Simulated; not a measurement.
# B4Os6Lu2, PBE: a self-consistent calculation at fixed positions

Program: an electronic-structure code (development build), plane waves with its own PAW datasets. The cell is a slab in vacuum. It was generated, and needn't be a real material.

## Input

Lengths are in Å, energies in eV and positions fractional. Keys for the starting density, mixing and convergence are left out.

```yaml
crystal:
  lattice:
    - [5.543835, 0.0, 0.0]
    - [-2.764531, -4.811258, 0.0]
    - [0.0, 0.0, 17.40158]
  atoms:
    - { symbol: B, position: [0.677771, 0.342649, 0.139452] }
    - { symbol: B, position: [0.706267, 0.341814, 0.305168] }
    - { symbol: B, position: [0.382946, 0.746746, 0.135926] }
    - { symbol: B, position: [0.335858, 0.680883, 0.31496] }
    - { symbol: Os, position: [0.980231, 0.476901, 0.045105] }
    - { symbol: Os, position: [0.997689, 0.466134, 0.21716] }
    - { symbol: Os, position: [0.474457, 0.506289, 0.049948] }
    - { symbol: Os, position: [0.542535, 0.517854, 0.215252] }
    - { symbol: Os, position: [0.48662, 0.991968, 0.046453] }
    - { symbol: Os, position: [0.489624, 0.01543, 0.224449] }
    - { symbol: Lu, position: [0.007416, 0.00774, 0.140584] }
    - { symbol: Lu, position: [0.010871, 0.031361, 0.30669] }
kpoints:
  mp_grid: { grid: [4, 4, 1], shift: [0.0, 0.0, 0.0] }
magnetization:
  spin_polarized: false
scf:
  occupations: { method: fermi_dirac }
  lower_state_search: "off"
hamiltonian:
  pseudopotentials: { kind: paw }
  xc: pbe
basis:
  ecutwfc: 420
```

## Result

- Free energy: -98387.1617 eV per cell, -8198.9301 eV per atom (its zero depends on the PAW datasets)
- Energy extrapolated to zero smearing: -98386.9634 eV per cell
- Valence electrons: 158
- k-points at the start of the run: 10
- Spin: not polarised

Electrons near each atom are the smooth valence density's integral over a sphere (radii in Å: B 1.15, Os 1.40, Lu 1.40). The spheres may overlap, only waves up to 11 Å⁻¹ are summed, and the values aren't ionic charges.

| Atom | Electrons |
|---|---|
| B 1 | 3.50 |
| B 2 | 2.80 |
| B 3 | 3.43 |
| B 4 | 2.40 |
| Os 5 | 14.67 |
| Os 6 | 15.23 |
| Os 7 | 14.72 |
| Os 8 | 15.15 |
| Os 9 | 14.89 |
| Os 10 | 15.32 |
| Lu 11 | 22.95 |
| Lu 12 | 22.79 |

Long-wave Fourier components of the smooth valence density, as its integral over the cell times exp(-iG·r), in electrons:

| h k l | d, Å | Re | Im |
|---|---|---|---|
| 0 0 1 | 17.402 | 63.0 | -112 |
| 0 0 2 | 8.701 | -31.6 | -51.3 |
| 0 0 3 | 5.801 | 3.10 | 2.22 |
| 0 1 0 | 4.811 | 13.4 | -7.79 |
| 1 0 0 | 4.807 | 12.9 | -0.48 |
| 1 -1 0 | 4.800 | 11.4 | 3.53 |
| 0 1 1 | 4.637 | -15.4 | -17.0 |
| 0 1 -1 | 4.637 | -1.69 | 16.6 |
| 1 0 1 | 4.633 | -7.77 | -16.8 |
| 1 0 -1 | 4.633 | -9.17 | 15.7 |
| 1 -1 1 | 4.628 | -6.70 | -14.9 |
| 1 -1 -1 | 4.628 | -10.1 | 16.4 |
| 0 0 4 | 4.350 | 19.6 | -23.3 |
| 0 1 2 | 4.210 | -16.2 | 10.3 |

This state isn't known to be the ground state.
